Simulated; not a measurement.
# Bi4Sn4Sr4, r2SCAN: a self-consistent calculation at fixed positions

Program: an electronic-structure code (development build), plane waves with its own PAW datasets. The cell is a known structure type with other elements put in, then strained and with its atoms displaced. It was generated, and needn't be a real material.

## Input

Lengths are in Å, energies in eV and positions fractional. Keys for the starting density, mixing and convergence are left out.

```yaml
crystal:
  lattice:
    - [8.458209, 0.191307, -0.012028]
    - [0.115065, 5.026081, 0.149377]
    - [-0.012867, 0.26566, 9.361368]
  atoms:
    - { symbol: Bi, position: [0.659818, 0.231994, 0.076579] }
    - { symbol: Bi, position: [0.867251, 0.765793, 0.560425] }
    - { symbol: Bi, position: [0.13971, 0.287619, 0.421188] }
    - { symbol: Bi, position: [0.325652, 0.738215, 0.937989] }
    - { symbol: Sn, position: [0.270976, 0.207817, 0.086226] }
    - { symbol: Sn, position: [0.235921, 0.752551, 0.614451] }
    - { symbol: Sn, position: [0.73965, 0.227298, 0.390403] }
    - { symbol: Sn, position: [0.738127, 0.746513, 0.890493] }
    - { symbol: Sr, position: [0.505696, 0.242254, 0.692441] }
    - { symbol: Sr, position: [0.984769, 0.778878, 0.170751] }
    - { symbol: Sr, position: [0.010006, 0.217622, 0.810745] }
    - { symbol: Sr, position: [0.51876, 0.759476, 0.314851] }
kpoints:
  mp_grid: { grid: [2, 4, 2], shift: [0.5, 0.0, 0.5] }
magnetization:
  spin_polarized: false
scf:
  occupations: { method: fermi_dirac }
  lower_state_search: "off"
hamiltonian:
  pseudopotentials: { kind: paw }
  xc: r2scan
basis:
  ecutwfc: 500
```

## Result

- Free energy: -88023.8922 eV per cell, -7335.3243 eV per atom (its zero depends on the PAW datasets)
- Energy extrapolated to zero smearing: -88023.7650 eV per cell
- Valence electrons: 156
- k-points at the start of the run: 8
- Spin: not polarised

Electrons near each atom are the smooth valence density's integral over a sphere (radii in Å: Bi 1.40, Sn 1.40, Sr 1.40). The spheres may overlap, only waves up to 11 Å⁻¹ are summed, and the values aren't ionic charges.

| Atom | Electrons |
|---|---|
| Bi 1 | 12.90 |
| Bi 2 | 12.87 |
| Bi 3 | 12.82 |
| Bi 4 | 12.93 |
| Sn 5 | 12.27 |
| Sn 6 | 12.22 |
| Sn 7 | 12.30 |
| Sn 8 | 12.23 |
| Sr 9 | 7.98 |
| Sr 10 | 8.01 |
| Sr 11 | 8.01 |
| Sr 12 | 8.02 |

Long-wave Fourier components of the smooth valence density, as its integral over the cell times exp(-iG·r), in electrons:

| h k l | d, Å | Re | Im |
|---|---|---|---|
| 0 0 1 | 9.349 | 2.32 | -0.14 |
| 1 0 0 | 8.451 | 1.99 | 0.73 |
| 1 0 -1 | 6.285 | -20.6 | -4.54 |
| 1 0 1 | 6.255 | -11.4 | -0.64 |
| 0 1 0 | 5.016 | 6.91 | 0.88 |
| 0 0 2 | 4.675 | 21.2 | 0.82 |
| 0 1 1 | 4.531 | -17.2 | -1.86 |
| 1 1 0 | 4.402 | 1.50 | 6.51 |
| 0 1 -1 | 4.317 | 23.5 | 1.26 |
| 1 -1 0 | 4.230 | -1.22 | -0.63 |
| 2 0 0 | 4.226 | -29.4 | -4.41 |
| 1 0 -2 | 4.099 | 15.4 | -2.82 |
| 1 0 2 | 4.082 | -10.5 | -3.64 |
| 1 1 1 | 4.060 | -0.12 | -2.14 |

This state isn't known to be the ground state.
